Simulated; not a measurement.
# DyPd3B, PBE: a self-consistent calculation at fixed positions

Program: an electronic-structure code (development build), plane waves with its own PAW datasets. The cell is strained, with displaced atoms. It was generated, and needn't be a real material.

## Input

Lengths are in Å, energies in eV and positions fractional. Keys for the starting density, mixing and convergence are left out.

```yaml
crystal:
  lattice:
    - [4.167654, -0.121222, -0.044808]
    - [-0.121222, 4.262233, 0.162963]
    - [-0.044808, 0.162963, 4.088772]
  atoms:
    - { symbol: Dy, position: [0.99313, 0.984076, 0.988019] }
    - { symbol: Pd, position: [0.97877, 0.491783, 0.509691] }
    - { symbol: Pd, position: [0.474276, 0.01907, 0.54188] }
    - { symbol: Pd, position: [0.461742, 0.488574, 0.965055] }
    - { symbol: B, position: [0.511692, 0.458989, 0.537671] }
kpoints:
  mp_grid: { grid: [4, 4, 5], shift: [0.0, 0.0, 0.0] }
magnetization:
  spin_polarized: false
scf:
  occupations: { method: fermi_dirac }
  lower_state_search: "off"
hamiltonian:
  pseudopotentials: { kind: paw }
  xc: pbe
basis:
  ecutwfc: 420
```

## Result

- Free energy: -31677.3523 eV per cell, -6335.4705 eV per atom (its zero depends on the PAW datasets)
- Energy extrapolated to zero smearing: -31676.9302 eV per cell
- Valence electrons: 77
- k-points at the start of the run: 42
- Spin: not polarised

Electrons near each atom are the smooth valence density's integral over a sphere (radii in Å: Dy 1.40, Pd 1.40, B 1.15). The spheres may overlap, only waves up to 11 Å⁻¹ are summed, and the values aren't ionic charges.

| Atom | Electrons |
|---|---|
| Dy 1 | 18.08 |
| Pd 2 | 17.67 |
| Pd 3 | 17.73 |
| Pd 4 | 17.82 |
| B 5 | 3.93 |

Long-wave Fourier components of the smooth valence density, as its integral over the cell times exp(-iG·r), in electrons:

| h k l | d, Å | Re | Im |
|---|---|---|---|
| 0 1 0 | 4.247 | -0.92 | -2.48 |
| 1 0 0 | 4.162 | -0.38 | -2.96 |
| 0 0 1 | 4.079 | -0.66 | 9.24 |
| 0 1 1 | 3.062 | 3.61 | 3.20 |
| 1 -1 0 | 3.060 | 2.66 | -3.54 |
| 1 0 -1 | 2.940 | 1.53 | 2.09 |
| 1 1 0 | 2.892 | 1.82 | 2.92 |
| 1 0 1 | 2.887 | 3.34 | -5.99 |
| 0 1 -1 | 2.835 | 2.29 | 2.27 |
| 1 -1 -1 | 2.533 | 38.3 | 4.71 |
| 1 1 1 | 2.405 | 36.0 | 6.24 |
| 1 -1 1 | 2.370 | 36.8 | 4.64 |
| 1 1 -1 | 2.317 | 35.7 | 6.02 |
| 0 2 0 | 2.124 | 33.4 | 2.23 |

This state isn't known to be the ground state.
